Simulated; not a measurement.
# PtRb2Cl6, r2SCAN with spin-orbit coupling: a self-consistent calculation at fixed positions

Program: an electronic-structure code (development build), plane waves with its own PAW datasets. The cell is strained, with displaced atoms. It was generated, and needn't be a real material.

## Input

Lengths are in Å, energies in eV and positions fractional. Keys for the starting density, mixing and convergence are left out.

```yaml
crystal:
  lattice:
    - [-0.128969, 4.660574, 5.27955]
    - [4.878122, -0.071429, 5.222009]
    - [4.972462, 4.697373, -0.165768]
  atoms:
    - { symbol: Pt, position: [0.994225, 0.969966, 0.012253] }
    - { symbol: Rb, position: [0.265909, 0.237802, 0.240864] }
    - { symbol: Rb, position: [0.751873, 0.737634, 0.741397] }
    - { symbol: Cl, position: [0.740069, 0.24931, 0.234737] }
    - { symbol: Cl, position: [0.218171, 0.782246, 0.22896] }
    - { symbol: Cl, position: [0.243066, 0.778408, 0.752995] }
    - { symbol: Cl, position: [0.760356, 0.246442, 0.752051] }
    - { symbol: Cl, position: [0.232503, 0.246633, 0.758091] }
    - { symbol: Cl, position: [0.760023, 0.776304, 0.223914] }
kpoints:
  mp_grid: { grid: [3, 3, 3], shift: [0.5, 0.5, 0.0] }
magnetization:
  noncollinear: true
  spin_orbit: true
scf:
  occupations: { method: fermi_dirac }
hamiltonian:
  pseudopotentials: { kind: paw_fr }
  xc: r2scan
basis:
  ecutwfc: 500
```

## Result

- Free energy: -25570.7955 eV per cell, -2841.1995 eV per atom (its zero depends on the PAW datasets)
- Energy extrapolated to zero smearing: -25570.7937 eV per cell
- Valence electrons: 78
- k-points at the start of the run: 14
- Spin: spinor wavefunctions, with every site's spin moment under 0.01 μB

Electrons near each atom are the smooth valence density's integral over a sphere (radii in Å: Pt 1.40, Rb 1.40, Cl 1.28). The spheres may overlap, only waves up to 11 Å⁻¹ are summed, and the values aren't ionic charges.

| Atom | Electrons |
|---|---|
| Pt 1 | 17.20 |
| Rb 2 | 7.45 |
| Rb 3 | 7.45 |
| Cl 4 | 6.17 |
| Cl 5 | 6.48 |
| Cl 6 | 6.26 |
| Cl 7 | 6.25 |
| Cl 8 | 6.13 |
| Cl 9 | 6.25 |

Long-wave Fourier components of the smooth valence density, as its integral over the cell times exp(-iG·r), in electrons:

| h k l | d, Å | Re | Im |
|---|---|---|---|
| 0 0 1 | 5.870 | 18.1 | -0.92 |
| 1 0 0 | 5.816 | 17.2 | 0.72 |
| 0 1 0 | 5.742 | 18.4 | 2.36 |
| 1 1 1 | 5.632 | 19.3 | 2.24 |
| 1 1 0 | 5.329 | 12.6 | 2.98 |
| 0 1 1 | 4.986 | 12.7 | -0.05 |
| 1 0 1 | 4.714 | 12.4 | -0.10 |
| 1 0 -1 | 3.722 | 14.0 | 0.51 |
| 0 1 -1 | 3.570 | 13.5 | 4.77 |
| 1 2 1 | 3.564 | 13.2 | 6.42 |
| 2 1 1 | 3.493 | 13.3 | 1.79 |
| 1 -1 0 | 3.439 | 13.4 | -4.78 |
| 1 1 2 | 3.412 | 13.3 | 1.51 |
| 1 1 -1 | 3.212 | 8.31 | 3.60 |

This state isn't known to be the ground state.
